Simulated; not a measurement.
# BiAgCs2Sr6, PBE: a self-consistent calculation at fixed positions

Program: an electronic-structure code (development build), plane waves with its own PAW datasets. The cell is a known structure type with other elements put in, then strained and with its atoms displaced. It was generated, and needn't be a real material.

## Input

Lengths are in Å, energies in eV and positions fractional. Keys for the starting density, mixing and convergence are left out.

```yaml
crystal:
  lattice:
    - [-0.003364, 5.51331, 5.513309]
    - [5.509369, 0.004016, 5.505929]
    - [5.522022, 5.518583, -0.008637]
  atoms:
    - { symbol: Bi, position: [0.999548, 0.996515, 0.001568] }
    - { symbol: Ag, position: [0.503895, 0.503732, 0.499629] }
    - { symbol: Cs, position: [0.746501, 0.752921, 0.755945] }
    - { symbol: Cs, position: [0.25229, 0.260351, 0.243375] }
    - { symbol: Sr, position: [0.747789, 0.754442, 0.249288] }
    - { symbol: Sr, position: [0.251258, 0.249514, 0.74657] }
    - { symbol: Sr, position: [0.249133, 0.76074, 0.745227] }
    - { symbol: Sr, position: [0.748897, 0.249333, 0.25432] }
    - { symbol: Sr, position: [0.750622, 0.240612, 0.759478] }
    - { symbol: Sr, position: [0.246455, 0.747499, 0.247118] }
kpoints:
  mp_grid: { grid: [3, 3, 3], shift: [0.5, 0.5, 0.5] }
magnetization:
  spin_polarized: false
scf:
  occupations: { method: fermi_dirac }
  lower_state_search: "off"
hamiltonian:
  pseudopotentials: { kind: paw }
  xc: pbe
basis:
  ecutwfc: 420
```

## Result

- Free energy: -52585.6772 eV per cell, -5258.5677 eV per atom (its zero depends on the PAW datasets)
- Energy extrapolated to zero smearing: -52585.4619 eV per cell
- Valence electrons: 112
- k-points at the start of the run: 14
- Spin: not polarised

Electrons near each atom are the smooth valence density's integral over a sphere (radii in Å: Bi 1.40, Ag 1.40, Cs 1.40, Sr 1.40). The spheres may overlap, only waves up to 11 Å⁻¹ are summed, and the values aren't ionic charges.

| Atom | Electrons |
|---|---|
| Bi 1 | 13.57 |
| Ag 2 | 18.39 |
| Cs 3 | 6.71 |
| Cs 4 | 6.71 |
| Sr 5 | 8.26 |
| Sr 6 | 8.22 |
| Sr 7 | 8.25 |
| Sr 8 | 8.23 |
| Sr 9 | 8.25 |
| Sr 10 | 8.24 |

Long-wave Fourier components of the smooth valence density, as its integral over the cell times exp(-iG·r), in electrons:

| h k l | d, Å | Re | Im |
|---|---|---|---|
| 0 0 1 | 6.378 | -3.88 | -0.18 |
| 1 0 0 | 6.370 | -4.66 | 0.46 |
| 1 1 1 | 6.365 | -3.55 | 1.00 |
| 0 1 0 | 6.359 | -3.56 | 0.70 |
| 0 1 1 | 5.517 | 31.8 | 1.00 |
| 1 0 1 | 5.514 | 31.8 | 0.00 |
| 1 1 0 | 5.514 | 31.7 | 0.43 |
| 1 0 -1 | 3.906 | 21.9 | 0.16 |
| 1 1 2 | 3.903 | 21.9 | -0.46 |
| 0 1 -1 | 3.899 | 21.9 | -1.21 |
| 2 1 1 | 3.898 | 21.9 | -1.82 |
| 1 -1 0 | 3.897 | 21.9 | 0.25 |
| 1 2 1 | 3.894 | 21.9 | 0.20 |
| 0 1 2 | 3.331 | -4.51 | 0.27 |

This state isn't known to be the ground state.
